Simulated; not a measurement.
# B2Ru3Er, r2SCAN: a self-consistent calculation at fixed positions

Program: an electronic-structure code (development build), plane waves with its own PAW datasets. The cell is strained, with displaced atoms. It was generated, and needn't be a real material.

## Input

Lengths are in Å, energies in eV and positions fractional. Keys for the starting density, mixing and convergence are left out.

```yaml
crystal:
  lattice:
    - [2.85146, 4.800795, -0.05295]
    - [-2.710065, 4.719161, 0.002116]
    - [-0.030389, -0.016196, 2.968802]
  atoms:
    - { symbol: B, position: [0.331125, 0.332986, 0.997662] }
    - { symbol: B, position: [0.668027, 0.659371, 0.998254] }
    - { symbol: Ru, position: [0.500123, 0.498963, 0.509584] }
    - { symbol: Ru, position: [0.495233, 0.0045, 0.496048] }
    - { symbol: Ru, position: [0.991976, 0.50574, 0.510582] }
    - { symbol: Er, position: [0.005727, 0.000773, 0.008143] }
kpoints:
  mp_grid: { grid: [4, 4, 6], shift: [0.0, 0.5, 0.5] }
magnetization:
  spin_polarized: false
scf:
  occupations: { method: fermi_dirac }
  lower_state_search: standard
hamiltonian:
  pseudopotentials: { kind: paw }
  xc: r2scan
basis:
  ecutwfc: 500
```

## Result

- Free energy: -30084.5728 eV per cell, -5014.0955 eV per atom (its zero depends on the PAW datasets)
- Energy extrapolated to zero smearing: -30084.3548 eV per cell
- Valence electrons: 76
- k-points at the start of the run: 48
- Spin: not polarised

Electrons near each atom are the smooth valence density's integral over a sphere (radii in Å: B 1.15, Ru 1.40, Er 1.40). The spheres may overlap, only waves up to 11 Å⁻¹ are summed, and the values aren't ionic charges.

| Atom | Electrons |
|---|---|
| B 1 | 3.19 |
| B 2 | 3.21 |
| Ru 3 | 15.56 |
| Ru 4 | 15.54 |
| Ru 5 | 15.52 |
| Er 6 | 20.06 |

Long-wave Fourier components of the smooth valence density, as its integral over the cell times exp(-iG·r), in electrons:

| h k l | d, Å | Re | Im |
|---|---|---|---|
| 1 0 0 | 4.862 | 3.04 | -0.39 |
| 1 1 0 | 4.758 | 3.05 | -0.94 |
| 0 1 0 | 4.740 | 2.94 | -0.13 |
| 0 0 1 | 2.968 | -11.5 | 0.28 |
| 2 1 0 | 2.791 | 7.03 | -1.35 |
| 1 -1 0 | 2.779 | 7.08 | -1.87 |
| 1 2 0 | 2.721 | 6.92 | -0.55 |
| 1 0 -1 | 2.559 | 20.1 | -0.22 |
| 1 1 -1 | 2.530 | 19.9 | 0.05 |
| 0 1 1 | 2.529 | 19.8 | -2.00 |
| 1 0 1 | 2.508 | 19.7 | -1.04 |
| 1 1 1 | 2.507 | 19.7 | -0.97 |
| 0 1 -1 | 2.502 | 19.6 | 1.79 |
| 2 0 0 | 2.431 | 34.3 | 0.34 |

This state isn't known to be the ground state.
